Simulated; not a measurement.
# Mg2In2Ge2, r2SCAN: a self-consistent calculation at fixed positions

Program: an electronic-structure code (development build), plane waves with its own PAW datasets. The cell is a known structure type with other elements put in, at an estimated volume. It was generated, and needn't be a real material.

## Input

Lengths are in Å, energies in eV and positions fractional. Keys for the starting density, mixing and convergence are left out.

```yaml
crystal:
  lattice:
    - [0.0, 4.230457, 0.0]
    - [4.230457, 0.0, 0.0]
    - [2.115228, 2.115228, -7.281012]
  atoms:
    - { symbol: Mg, position: [0.5829, 0.5829, 0.8342] }
    - { symbol: Mg, position: [0.3329, 0.8329, 0.3342] }
    - { symbol: In, position: [0.1686, 0.1686, 0.6628] }
    - { symbol: In, position: [0.9186, 0.4186, 0.1628] }
    - { symbol: Ge, position: [0.0, 0.0, 0.0] }
    - { symbol: Ge, position: [0.75, 0.25, 0.5] }
kpoints:
  mp_grid: { grid: [5, 5, 3], shift: [0.0, 0.0, 0.5] }
magnetization:
  spin_polarized: false
scf:
  occupations: { method: fermi_dirac, width: 0.0167 }
  lower_state_search: "off"
hamiltonian:
  pseudopotentials: { kind: paw }
  xc: r2scan
basis:
  ecutwfc: 500
```

## Result

- Free energy: -23679.9510 eV per cell, -3946.6585 eV per atom (its zero depends on the PAW datasets)
- Energy extrapolated to zero smearing: -23679.9480 eV per cell
- Valence electrons: 74
- k-points at the start of the run: 24
- Spin: not polarised

Electrons near each atom are the smooth valence density's integral over a sphere (radii in Å: Mg 1.40, In 1.40, Ge 1.40). The spheres may overlap, only waves up to 11 Å⁻¹ are summed, and the values aren't ionic charges.

| Atom | Electrons |
|---|---|
| Mg 1 | 8.69 |
| Mg 2 | 8.69 |
| In 3 | 11.84 |
| In 4 | 11.84 |
| Ge 5 | 13.29 |
| Ge 6 | 13.29 |

Long-wave Fourier components of the smooth valence density, as its integral over the cell times exp(-iG·r), in electrons:

| h k l | d, Å | Re | Im |
|---|---|---|---|
| 0 1 1 | 4.062 | 4.73 | 13.3 |
| 1 0 1 | 4.062 | 13.3 | -4.73 |
| 0 1 0 | 4.062 | 4.72 | -13.2 |
| 1 0 0 | 4.062 | 13.2 | 4.72 |
| 0 0 2 | 3.640 | 6.06 | -2.46 |
| 0 1 2 | 3.189 | -5.42 | -9.48 |
| 1 0 2 | 3.189 | 9.48 | -5.42 |
| 0 1 -1 | 3.189 | -5.41 | 9.46 |
| 1 0 -1 | 3.189 | 9.46 | 5.41 |
| 1 1 0 | 2.767 | 18.0 | -23.6 |
| 1 1 2 | 2.767 | 18.0 | 23.6 |
| 1 -1 1 | 2.767 | 18.0 | 23.6 |
| 1 -1 -1 | 2.767 | 18.0 | -23.6 |
| 0 1 3 | 2.399 | 25.3 | 8.84 |

This state isn't known to be the ground state.
